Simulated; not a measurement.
# Nb3Mn3Si3, r2SCAN: a self-consistent calculation at fixed positions

Program: an electronic-structure code (development build), plane waves with its own PAW datasets. The cell is a slab in vacuum. It was generated, and needn't be a real material.

## Input

Lengths are in Å, energies in eV and positions fractional. Keys for the starting density, mixing and convergence are left out.

```yaml
crystal:
  lattice:
    - [6.505301, 0.0, 0.0]
    - [0.048671, 3.553303, 0.0]
    - [0.0, 0.0, 21.26820833]
  atoms:
    - { symbol: Nb, position: [0.784478, 0.47064, 0.49154579] }
    - { symbol: Nb, position: [0.269498, 0.476605, 0.44376191] }
    - { symbol: Nb, position: [0.172203, 0.456117, 0.60034245] }
    - { symbol: Mn, position: [0.942983, 0.007957, 0.39965755] }
    - { symbol: Mn, position: [0.461929, 0.979242, 0.53470886] }
    - { symbol: Mn, position: [0.823709, 0.951218, 0.5981893] }
    - { symbol: Si, position: [0.560193, 0.996591, 0.42556433] }
    - { symbol: Si, position: [0.07306, 0.973843, 0.50990101] }
    - { symbol: Si, position: [0.58792, 0.474357, 0.59737457] }
kpoints:
  mp_grid: { grid: [3, 5, 1], shift: [0.5, 0.5, 0.0] }
magnetization:
  spin_polarized: false
scf:
  occupations: { method: fermi_dirac }
  lower_state_search: "off"
hamiltonian:
  pseudopotentials: { kind: paw }
  xc: r2scan
efield:
  axis: 3
  dipole_correction: true
  amplitude: 0.244
basis:
  ecutwfc: 500
```

## Result

- Free energy: -27313.8849 eV per cell, -3034.8761 eV per atom (its zero depends on the PAW datasets)
- Energy extrapolated to zero smearing: -27313.6765 eV per cell
- Valence electrons: 96
- k-points at the start of the run: 8
- Spin: not polarised

Electrons near each atom are the smooth valence density's integral over a sphere (radii in Å: Nb 1.40, Mn 1.40, Si 1.40). The spheres may overlap, only waves up to 11 Å⁻¹ are summed, and the values aren't ionic charges.

| Atom | Electrons |
|---|---|
| Nb 1 | 11.34 |
| Nb 2 | 11.25 |
| Nb 3 | 11.08 |
| Mn 4 | 14.27 |
| Mn 5 | 14.83 |
| Mn 6 | 14.62 |
| Si 7 | 3.53 |
| Si 8 | 3.87 |
| Si 9 | 3.73 |

Long-wave Fourier components of the smooth valence density, as the integral over the cell of the density times exp(-iG·r), in electrons:

| h k l | d, Å | Re | Im |
|---|---|---|---|
| 0 0 1 | 21.268 | -84.4 | 6.16 |
| 0 0 2 | 10.634 | 54.7 | -9.30 |
| 0 0 3 | 7.089 | -19.1 | 8.26 |
| 1 0 0 | 6.505 | 9.05 | 5.38 |
| 1 0 1 | 6.220 | -7.12 | -7.84 |
| 1 0 -1 | 6.220 | -4.14 | -0.85 |
| 1 0 2 | 5.549 | -0.18 | 8.04 |
| 1 0 -2 | 5.549 | -5.79 | -4.46 |
| 0 0 4 | 5.317 | -9.29 | -4.22 |
| 1 0 3 | 4.793 | 8.99 | -6.88 |
| 1 0 -3 | 4.793 | 16.5 | 8.72 |
| 0 0 5 | 4.254 | 22.7 | -0.29 |
| 1 0 4 | 4.117 | -15.1 | 5.87 |
| 1 0 -4 | 4.117 | -23.1 | -10.4 |

This state isn't known to be the ground state. Spin polarisation was switched off, and a magnetic state may lie much lower.
